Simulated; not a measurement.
# EuIn2, PBE: a self-consistent calculation at fixed positions

Program: an electronic-structure code (development build), plane waves with its own PAW datasets. The cell is a known structure type with other elements put in, then strained and with its atoms displaced. It was generated, and needn't be a real material.

## Input

Lengths are in Å, energies in eV and positions fractional. Keys for the starting density, mixing and convergence are left out.

```yaml
crystal:
  lattice:
    - [5.120273, -0.012805, -0.020986]
    - [-2.571226, 4.351533, 0.045554]
    - [-0.015644, 0.03018, 3.740136]
  atoms:
    - { symbol: Eu, position: [0.059056, 0.078042, 0.980954] }
    - { symbol: In, position: [0.280827, 0.593261, 0.422817] }
    - { symbol: In, position: [0.64909, 0.28925, 0.422251] }
kpoints:
  mp_grid: { grid: [4, 4, 5], shift: [0.0, 0.0, 0.5] }
magnetization:
  spin_polarized: false
scf:
  occupations: { method: fermi_dirac }
  lower_state_search: "off"
hamiltonian:
  pseudopotentials: { kind: paw }
  xc: pbe
basis:
  ecutwfc: 420
```

## Result

- Free energy: -19956.1001 eV per cell, -6652.0334 eV per atom (its zero depends on the PAW datasets)
- Energy extrapolated to zero smearing: -19955.6705 eV per cell
- Valence electrons: 43
- k-points at the start of the run: 42
- Spin: not polarised

Electrons near each atom are the smooth valence density's integral over a sphere (radii in Å: Eu 1.40, In 1.40). The spheres may overlap, only waves up to 11 Å⁻¹ are summed, and the values aren't ionic charges.

| Atom | Electrons |
|---|---|
| Eu 1 | 14.82 |
| In 2 | 11.59 |
| In 3 | 11.53 |

Long-wave Fourier components of the smooth valence density, as its integral over the cell times exp(-iG·r), in electrons:

| h k l | d, Å | Re | Im |
|---|---|---|---|
| 1 -1 0 | 4.421 | 2.44 | 3.05 |
| 1 0 0 | 4.402 | 3.96 | -6.36 |
| 0 1 0 | 4.345 | 0.43 | -10.0 |
| 0 0 1 | 3.740 | -4.48 | -7.04 |
| 1 -1 -1 | 2.877 | 15.2 | -4.44 |
| 0 1 1 | 2.857 | 13.9 | 2.98 |
| 1 0 1 | 2.852 | 13.2 | 1.50 |
| 1 0 -1 | 2.848 | 13.6 | -5.80 |
| 1 -1 1 | 2.834 | 15.7 | 4.57 |
| 0 1 -1 | 2.812 | 15.6 | -6.09 |
| 2 -1 0 | 2.560 | 20.7 | -1.15 |
| 1 -2 0 | 2.526 | 17.6 | -1.59 |
| 1 1 0 | 2.516 | 15.5 | 0.69 |
| 2 -2 0 | 2.210 | 1.91 | 3.14 |

This state isn't known to be the ground state.
